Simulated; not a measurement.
# Hg4Pd4As2Li2Be2, r2SCAN: a self-consistent calculation at fixed positions

Program: an electronic-structure code (development build), plane waves with its own PAW datasets. The cell is a stack of two films. It was generated, and needn't be a real material.

## Input

Lengths are in Å, energies in eV and positions fractional. Keys for the starting density, mixing and convergence are left out.

```yaml
crystal:
  lattice:
    - [3.814093, -0.041573, 0.01556]
    - [0.044886, -4.275333, 0.007447]
    - [0.065294, -0.028942, 15.689091]
  atoms:
    - { symbol: Hg, position: [0.161117, 0.962357, 0.067447] }
    - { symbol: Hg, position: [0.12355, 0.983589, 0.360259] }
    - { symbol: Pd, position: [0.645419, 0.551851, 0.074406] }
    - { symbol: Pd, position: [0.641459, 0.447358, 0.362416] }
    - { symbol: Pd, position: [0.60665, 0.991522, 0.223234] }
    - { symbol: Pd, position: [0.639044, 0.999401, 0.501093] }
    - { symbol: Hg, position: [0.126817, 0.467148, 0.215789] }
    - { symbol: Hg, position: [0.101522, 0.500344, 0.50928] }
    - { symbol: As, position: [0.403464, 0.555069, 0.704005] }
    - { symbol: As, position: [0.901957, 0.052857, 0.881849] }
    - { symbol: Li, position: [0.418929, 0.56854, 0.922682] }
    - { symbol: Li, position: [0.891672, 0.046067, 0.654366] }
    - { symbol: Be, position: [0.853427, 0.560139, 0.793026] }
    - { symbol: Be, position: [0.377864, 0.048198, 0.797083] }
kpoints:
  mp_grid: { grid: [5, 4, 2], shift: [0.0, 0.0, 0.0] }
magnetization:
  spin_polarized: false
scf:
  occupations: { method: fermi_dirac, width: 0.0419 }
  lower_state_search: "off"
hamiltonian:
  pseudopotentials: { kind: paw }
  xc: r2scan
basis:
  ecutwfc: 500
```

## Result

- Free energy: -93582.4630 eV per cell, -6684.4616 eV per atom (its zero depends on the PAW datasets)
- Energy extrapolated to zero smearing: -93582.4526 eV per cell
- Valence electrons: 192
- k-points at the start of the run: 22
- Spin: not polarised

Electrons near each atom are the smooth valence density's integral over a sphere (radii in Å: Hg 1.40, Pd 1.40, As 1.40, Li 1.40, Be 1.31). The spheres may overlap, only waves up to 11 Å⁻¹ are summed, and the values aren't ionic charges.

| Atom | Electrons |
|---|---|
| Hg 1 | 18.64 |
| Hg 2 | 18.66 |
| Pd 3 | 17.28 |
| Pd 4 | 17.23 |
| Pd 5 | 17.22 |
| Pd 6 | 17.20 |
| Hg 7 | 18.63 |
| Hg 8 | 18.59 |
| As 9 | 14.13 |
| As 10 | 14.16 |
| Li 11 | 2.60 |
| Li 12 | 2.50 |
| Be 13 | 1.72 |
| Be 14 | 1.72 |

Long-wave Fourier components of the smooth valence density, as its integral over the cell times exp(-iG·r), in electrons:

| h k l | d, Å | Re | Im |
|---|---|---|---|
| 0 0 1 | 15.689 | -11.8 | -48.4 |
| 0 0 2 | 7.844 | 5.92 | -0.48 |
| 0 0 3 | 5.229 | -11.6 | -14.3 |
| 0 1 0 | 4.275 | 1.51 | 3.41 |
| 0 1 1 | 4.128 | 7.28 | 1.75 |
| 0 1 -1 | 4.121 | 12.0 | 9.92 |
| 0 0 4 | 3.922 | 7.66 | -7.30 |
| 1 0 0 | 3.813 | 3.61 | -1.23 |
| 0 1 2 | 3.759 | 21.3 | 22.3 |
| 0 1 -2 | 3.748 | -3.89 | -13.4 |
| 1 0 1 | 3.712 | 2.47 | -1.56 |
| 1 0 -1 | 3.699 | 3.43 | 2.72 |
| 1 0 2 | 3.441 | -1.05 | 18.0 |
| 1 0 -2 | 3.419 | 21.0 | -5.22 |

This state isn't known to be the ground state.
